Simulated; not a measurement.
# O8Zr2Ga2, LDA with spin-orbit coupling: a self-consistent calculation at fixed positions

Program: an electronic-structure code (development build), plane waves with its own PAW datasets. The cell is a known structure type with other elements put in, at an estimated volume. It was generated, and needn't be a real material.

## Input

Lengths are in Å, energies in eV and positions fractional. Keys for the starting density, mixing and convergence are left out.

```yaml
crystal:
  lattice:
    - [-3.314904, 3.314904, 2.907426]
    - [3.314904, -3.314904, 2.907426]
    - [3.314904, 3.314904, -2.907426]
  atoms:
    - { symbol: O, position: [0.7228, 0.7836, 0.9392] }
    - { symbol: O, position: [0.7836, 0.3444, 0.0608] }
    - { symbol: O, position: [0.3444, 0.7836, 0.5608] }
    - { symbol: O, position: [0.7836, 0.7228, 0.4392] }
    - { symbol: O, position: [0.2772, 0.2164, 0.0608] }
    - { symbol: O, position: [0.2164, 0.2772, 0.5608] }
    - { symbol: O, position: [0.6556, 0.2164, 0.4392] }
    - { symbol: O, position: [0.2164, 0.6556, 0.9392] }
    - { symbol: Zr, position: [0.875, 0.125, 0.75] }
    - { symbol: Zr, position: [0.125, 0.875, 0.25] }
    - { symbol: Ga, position: [0.625, 0.375, 0.25] }
    - { symbol: Ga, position: [0.375, 0.625, 0.75] }
kpoints:
  mp_grid: { grid: [4, 4, 4], shift: [0.0, 0.0, 0.0] }
magnetization:
  noncollinear: true
  spin_orbit: true
scf:
  occupations: { method: gaussian, width: 0.1649 }
hamiltonian:
  pseudopotentials: { kind: paw_fr }
  xc: lda
basis:
  ecutwfc: 420
```

## Result

- Free energy: -20009.9851 eV per cell, -1667.4988 eV per atom (its zero depends on the PAW datasets)
- Energy extrapolated to zero smearing: -20009.9092 eV per cell
- Valence electrons: 98
- k-points at the start of the run: 64 (the crystal's symmetry wasn't imposed)
- Spin: spinor wavefunctions, with every site's spin moment under 0.01 μB

Electrons near each atom are the smooth valence density's integral over a sphere (radii in Å: O 0.95, Zr 1.40, Ga 1.40). The spheres may overlap, only waves up to 11 Å⁻¹ are summed, and the values aren't ionic charges.

| Atom | Electrons |
|---|---|
| O 1 | 5.89 |
| O 2 | 5.89 |
| O 3 | 5.89 |
| O 4 | 5.89 |
| O 5 | 5.89 |
| O 6 | 5.89 |
| O 7 | 5.89 |
| O 8 | 5.89 |
| Zr 9 | 10.11 |
| Zr 10 | 10.11 |
| Ga 11 | 17.56 |
| Ga 12 | 17.56 |

Long-wave Fourier components of the smooth valence density, as its integral over the cell times exp(-iG·r), in electrons:

| h k l | d, Å | Re | Im |
|---|---|---|---|
| 0 1 0 | 4.372 | -6.74 | 0.00 |
| 0 1 -1 | 4.372 | 6.74 | 0.00 |
| 1 0 0 | 4.372 | -6.74 | 0.00 |
| 1 0 -1 | 4.372 | -6.74 | 0.00 |
| 1 -1 1 | 3.315 | -36.9 | 0.00 |
| 1 -1 -1 | 3.315 | 36.9 | 0.00 |
| 0 1 1 | 2.641 | -13.3 | 0.00 |
| 0 1 -2 | 2.641 | 13.3 | 0.00 |
| 1 0 1 | 2.641 | 13.3 | 0.00 |
| 1 0 -2 | 2.641 | 13.3 | 0.00 |
| 1 -2 0 | 2.641 | 13.3 | 0.00 |
| 1 -2 1 | 2.641 | 13.3 | 0.00 |
| 2 -1 0 | 2.641 | 13.3 | 0.00 |
| 2 -1 -1 | 2.641 | -13.3 | 0.00 |

This state isn't known to be the ground state.
